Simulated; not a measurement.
# Pr4Pd4Sn4, PBE: a self-consistent calculation at fixed positions

Program: an electronic-structure code (development build), plane waves with its own PAW datasets. The cell is disordered. It was generated, and needn't be a real material.

## Input

Lengths are in Å, energies in eV and positions fractional. Keys for the starting density, mixing and convergence are left out.

```yaml
crystal:
  lattice:
    - [6.658131, -1.146467, 0.601939]
    - [0.999265, 6.5488, -0.284601]
    - [-0.39547, -1.008905, 6.412216]
  atoms:
    - { symbol: Pr, position: [0.180749, 0.574765, 0.949166] }
    - { symbol: Pr, position: [0.306446, 0.930402, 0.36561] }
    - { symbol: Pr, position: [0.841073, 0.208844, 0.643941] }
    - { symbol: Pr, position: [0.183576, 0.45408, 0.418464] }
    - { symbol: Pd, position: [0.269574, 0.134244, 0.998005] }
    - { symbol: Pd, position: [0.897119, 0.873694, 0.205405] }
    - { symbol: Pd, position: [0.877441, 0.324192, 0.103281] }
    - { symbol: Pd, position: [0.531981, 0.504654, 0.686] }
    - { symbol: Sn, position: [0.678244, 0.789596, 0.517188] }
    - { symbol: Sn, position: [0.019339, 0.832497, 0.692976] }
    - { symbol: Sn, position: [0.596243, 0.624158, 0.089641] }
    - { symbol: Sn, position: [0.572121, 0.26929, 0.314232] }
kpoints:
  mp_grid: { grid: [3, 3, 3], shift: [0.0, 0.0, 0.5] }
magnetization:
  spin_polarized: false
scf:
  occupations: { method: fermi_dirac }
  lower_state_search: "off"
hamiltonian:
  pseudopotentials: { kind: paw }
  xc: pbe
basis:
  ecutwfc: 420
```

## Result

- Free energy: -79725.7217 eV per cell, -6643.8101 eV per atom (its zero depends on the PAW datasets)
- Energy extrapolated to zero smearing: -79724.9040 eV per cell
- Valence electrons: 180
- k-points at the start of the run: 14
- Spin: not polarised

Electrons near each atom are the smooth valence density's integral over a sphere (radii in Å: Pr 1.40, Pd 1.40, Sn 1.40). The spheres may overlap, only waves up to 11 Å⁻¹ are summed, and the values aren't ionic charges.

| Atom | Electrons |
|---|---|
| Pr 1 | 10.62 |
| Pr 2 | 10.62 |
| Pr 3 | 10.60 |
| Pr 4 | 10.63 |
| Pd 5 | 17.11 |
| Pd 6 | 17.28 |
| Pd 7 | 17.37 |
| Pd 8 | 17.52 |
| Sn 9 | 12.57 |
| Sn 10 | 12.57 |
| Sn 11 | 12.44 |
| Sn 12 | 12.58 |

Long-wave Fourier components of the smooth valence density, as its integral over the cell times exp(-iG·r), in electrons:

| h k l | d, Å | Re | Im |
|---|---|---|---|
| 1 0 0 | 6.772 | 3.40 | 9.66 |
| 0 1 0 | 6.490 | -9.66 | 0.33 |
| 0 0 1 | 6.357 | 3.84 | -16.7 |
| 0 1 -1 | 5.090 | 2.54 | -1.68 |
| 1 0 1 | 4.756 | 19.1 | -13.3 |
| 1 -1 0 | 4.714 | 24.6 | -7.87 |
| 1 1 0 | 4.658 | 16.1 | -2.17 |
| 1 0 -1 | 4.523 | 5.50 | -8.05 |
| 1 -1 1 | 4.170 | -3.32 | 1.76 |
| 0 1 1 | 4.139 | -10.3 | -23.9 |
| 1 1 -1 | 3.975 | -6.28 | -31.6 |
| 1 1 1 | 3.572 | -5.86 | -3.20 |
| 1 -1 -1 | 3.493 | 2.14 | -13.8 |
| 2 0 0 | 3.386 | -1.01 | -1.25 |

This state isn't known to be the ground state.
